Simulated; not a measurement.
# F6KTl2As, PBEsol with spin-orbit coupling: a self-consistent calculation at fixed positions

Program: an electronic-structure code (development build), plane waves with its own PAW datasets. The cell is a known structure type with other elements put in, then strained and with its atoms displaced. It was generated, and needn't be a real material.

## Input

Lengths are in Å, energies in eV and positions fractional. Keys for the starting density, mixing and convergence are left out.

```yaml
crystal:
  lattice:
    - [0.01147, 4.546007, 4.541303]
    - [4.574853, 0.030984, 4.521788]
    - [4.547334, 4.498973, 0.058503]
  atoms:
    - { symbol: F, position: [0.777243, 0.233057, 0.176938] }
    - { symbol: F, position: [0.229283, 0.802004, 0.234768] }
    - { symbol: F, position: [0.259858, 0.793065, 0.746556] }
    - { symbol: F, position: [0.744002, 0.254007, 0.783311] }
    - { symbol: F, position: [0.208811, 0.252485, 0.787554] }
    - { symbol: F, position: [0.804516, 0.788849, 0.193893] }
    - { symbol: K, position: [0.446081, 0.548077, 0.52757] }
    - { symbol: Tl, position: [0.248385, 0.267383, 0.239314] }
    - { symbol: Tl, position: [0.737308, 0.770154, 0.769903] }
    - { symbol: As, position: [0.999853, 0.991747, 0.017152] }
kpoints:
  mp_grid: { grid: [4, 4, 4], shift: [0.5, 0.5, 0.0] }
magnetization:
  noncollinear: true
  spin_orbit: true
scf:
  occupations: { method: fermi_dirac }
hamiltonian:
  pseudopotentials: { kind: paw_fr }
  xc: pbesol
basis:
  ecutwfc: 420
```

## Result

- Free energy: -33795.4339 eV per cell, -3379.5434 eV per atom (its zero depends on the PAW datasets)
- Energy extrapolated to zero smearing: -33795.4339 eV per cell
- Valence electrons: 92
- k-points at the start of the run: 32
- Spin: spinor wavefunctions, with every site's spin moment under 0.01 μB

Electrons near each atom are the smooth valence density's integral over a sphere (radii in Å: F 0.96, K 1.40, Tl 1.40, As 1.40). The spheres may overlap, only waves up to 11 Å⁻¹ are summed, and the values aren't ionic charges.

| Atom | Electrons |
|---|---|
| F 1 | 6.70 |
| F 2 | 6.68 |
| F 3 | 6.69 |
| F 4 | 6.64 |
| F 5 | 6.66 |
| F 6 | 6.73 |
| K 7 | 8.07 |
| Tl 8 | 11.06 |
| Tl 9 | 11.06 |
| As 10 | 14.58 |

Long-wave Fourier components of the smooth valence density, as its integral over the cell times exp(-iG·r), in electrons:

| h k l | d, Å | Re | Im |
|---|---|---|---|
| 1 1 1 | 5.260 | 10.8 | 0.38 |
| 1 0 0 | 5.242 | 10.3 | -2.73 |
| 0 1 0 | 5.211 | 11.7 | 1.90 |
| 0 0 1 | 5.169 | 15.9 | 0.88 |
| 0 1 1 | 4.555 | 12.8 | -6.65 |
| 1 0 1 | 4.506 | 12.4 | 0.95 |
| 1 1 0 | 4.502 | 13.4 | 0.52 |
| 1 2 1 | 3.216 | 19.8 | -6.08 |
| 2 1 1 | 3.213 | 19.5 | 1.15 |
| 1 -1 0 | 3.209 | 18.4 | 3.54 |
| 1 1 2 | 3.198 | 20.7 | -6.12 |
| 1 0 -1 | 3.188 | 20.9 | 11.0 |
| 0 1 -1 | 3.158 | 19.5 | -0.78 |
| 1 2 2 | 2.749 | 0.34 | -0.40 |

This state isn't known to be the ground state.
